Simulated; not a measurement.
# Sb2Te4Sn, a composed functional: a self-consistent calculation at fixed positions

Program: an electronic-structure code (development build), plane waves with its own PAW datasets. The cell is strained, with displaced atoms. It was generated, and needn't be a real material.

## Input

Lengths are in Å, energies in eV and positions fractional. Keys for the starting density, mixing and convergence are left out.

```yaml
crystal:
  lattice:
    - [4.287098, 0.034484, -0.069087]
    - [-2.113685, 3.762619, -0.072823]
    - [-2.356404, 0.84288, 14.403911]
  atoms:
    - { symbol: Sb, position: [0.404975, 0.553496, 0.291907] }
    - { symbol: Sb, position: [0.508219, 0.40162, 0.706484] }
    - { symbol: Te, position: [0.127312, 0.87277, 0.434988] }
    - { symbol: Te, position: [0.825984, 0.139268, 0.561487] }
    - { symbol: Sn, position: [0.967752, 0.977363, 0.004559] }
    - { symbol: Te, position: [0.311047, 0.714336, 0.850439] }
    - { symbol: Te, position: [0.738004, 0.281793, 0.136326] }
kpoints:
  mp_grid: { grid: [5, 5, 2], shift: [0.5, 0.0, 0.0] }
magnetization:
  spin_polarized: false
scf:
  occupations: { method: fermi_dirac }
  lower_state_search: "off"
hamiltonian:
  pseudopotentials: { kind: paw }
  xc:
    exchange: { pbe: { weight: 1.0, kappa: 0.72, mu: 0.2742 } }
    correlation: pbesol
basis:
  ecutwfc: 420
```

## Result

- Free energy: -47290.0331 eV per cell, -6755.7190 eV per atom (its zero depends on the PAW datasets)
- Energy extrapolated to zero smearing: -47289.9961 eV per cell
- Valence electrons: 108
- k-points at the start of the run: 26
- Spin: not polarised

Electrons near each atom are the smooth valence density's integral over a sphere (radii in Å: Sb 1.40, Te 1.40, Sn 1.40). The spheres may overlap, only waves up to 11 Å⁻¹ are summed, and the values aren't ionic charges.

| Atom | Electrons |
|---|---|
| Sb 1 | 12.86 |
| Sb 2 | 12.87 |
| Te 3 | 14.01 |
| Te 4 | 14.04 |
| Sn 5 | 12.06 |
| Te 6 | 14.03 |
| Te 7 | 14.06 |

Long-wave Fourier components of the smooth valence density, as its integral over the cell times exp(-iG·r), in electrons:

| h k l | d, Å | Re | Im |
|---|---|---|---|
| 0 0 1 | 14.383 | -3.46 | 0.06 |
| 0 0 2 | 7.191 | 3.07 | -1.03 |
| 0 0 3 | 4.794 | -4.15 | -3.81 |
| 0 1 0 | 3.779 | 1.41 | -1.85 |
| 1 0 -1 | 3.730 | -4.11 | 8.40 |
| 1 0 0 | 3.719 | -1.67 | -0.64 |
| 1 -1 -1 | 3.690 | -0.94 | 1.75 |
| 0 1 1 | 3.684 | -3.70 | 2.23 |
| 1 -1 0 | 3.651 | -0.58 | 4.83 |
| 0 1 -1 | 3.627 | -0.74 | 1.56 |
| 0 0 4 | 3.596 | -0.91 | -4.18 |
| 1 0 -2 | 3.511 | -0.86 | 9.76 |
| 1 -1 -2 | 3.502 | -0.40 | -5.61 |
| 1 0 1 | 3.484 | 3.11 | -3.01 |

This state isn't known to be the ground state.
